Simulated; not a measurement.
# Cd8Se8, a composed functional: a self-consistent calculation at fixed positions

Program: an electronic-structure code (development build), plane waves with its own PAW datasets. The cell is a slab in vacuum. It was generated, and needn't be a real material.

## Input

Lengths are in Å, energies in eV and positions fractional. Keys for the starting density, mixing and convergence are left out.

```yaml
crystal:
  lattice:
    - [7.054373, 0.0, 0.0]
    - [0.047215, 4.373861, 0.0]
    - [0.0, 0.0, 30.88132835]
  atoms:
    - { symbol: Cd, position: [0.012133, 0.778362, 0.27524723] }
    - { symbol: Cd, position: [0.006174, 0.295946, 0.40114742] }
    - { symbol: Cd, position: [0.997244, 0.790698, 0.5223633] }
    - { symbol: Cd, position: [0.000316, 0.269768, 0.64172939] }
    - { symbol: Cd, position: [0.496017, 0.746066, 0.36208302] }
    - { symbol: Cd, position: [0.472693, 0.268382, 0.47952752] }
    - { symbol: Cd, position: [0.520182, 0.778885, 0.60465583] }
    - { symbol: Cd, position: [0.507148, 0.289279, 0.71776221] }
    - { symbol: Se, position: [0.368468, 0.709531, 0.28025123] }
    - { symbol: Se, position: [0.382167, 0.254567, 0.39882407] }
    - { symbol: Se, position: [0.367969, 0.769399, 0.52198206] }
    - { symbol: Se, position: [0.372184, 0.330278, 0.64773095] }
    - { symbol: Se, position: [0.8787, 0.752817, 0.35783808] }
    - { symbol: Se, position: [0.885726, 0.261774, 0.48175428] }
    - { symbol: Se, position: [0.882043, 0.807644, 0.60280262] }
    - { symbol: Se, position: [0.890532, 0.323369, 0.72475277] }
kpoints:
  mp_grid: { grid: [3, 4, 1], shift: [0.0, 0.0, 0.0] }
magnetization:
  spin_polarized: false
scf:
  occupations: { method: fermi_dirac }
  lower_state_search: "off"
hamiltonian:
  pseudopotentials: { kind: paw }
  xc: { exchange: { rpw86: 0.29, slater: 0.71 }, correlation: lda }
efield:
  axis: 3
  dipole_correction: true
basis:
  ecutwfc: 420
```

## Result

- Free energy: -108931.7279 eV per cell, -6808.2330 eV per atom (its zero depends on the PAW datasets)
- Energy extrapolated to zero smearing: -108931.6688 eV per cell
- Valence electrons: 288
- k-points at the start of the run: 7
- Spin: not polarised

Electrons near each atom are the smooth valence density's integral over a sphere (radii in Å: Cd 1.40, Se 1.40). The spheres may overlap, only waves up to 11 Å⁻¹ are summed, and the values aren't ionic charges.

| Atom | Electrons |
|---|---|
| Cd 1 | 18.61 |
| Cd 2 | 18.73 |
| Cd 3 | 18.79 |
| Cd 4 | 18.78 |
| Cd 5 | 18.77 |
| Cd 6 | 18.72 |
| Cd 7 | 18.70 |
| Cd 8 | 18.70 |
| Se 9 | 14.86 |
| Se 10 | 15.12 |
| Se 11 | 15.04 |
| Se 12 | 15.13 |
| Se 13 | 15.00 |
| Se 14 | 15.04 |
| Se 15 | 15.13 |
| Se 16 | 14.79 |

Long-wave Fourier components of the smooth valence density, as its integral over the cell times exp(-iG·r), in electrons:

| h k l | d, Å | Re | Im |
|---|---|---|---|
| 0 0 1 | 30.881 | -186 | 1.88 |
| 0 0 2 | 15.441 | 7.23 | -1.86 |
| 0 0 3 | 10.294 | 56.6 | -1.38 |
| 0 0 4 | 7.720 | -7.96 | 5.25 |
| 1 0 0 | 7.054 | 3.41 | -5.32 |
| 1 0 1 | 6.877 | -19.0 | -5.54 |
| 1 0 -1 | 6.877 | 16.6 | 12.7 |
| 1 0 2 | 6.416 | 5.78 | -1.40 |
| 1 0 -2 | 6.416 | -5.53 | -0.40 |
| 0 0 5 | 6.176 | -21.2 | -4.18 |
| 1 0 3 | 5.819 | 7.83 | 15.2 |
| 1 0 -3 | 5.819 | -16.4 | -12.5 |
| 1 0 4 | 5.208 | 5.08 | -12.1 |
| 1 0 -4 | 5.208 | 6.13 | 1.87 |

This state isn't known to be the ground state.
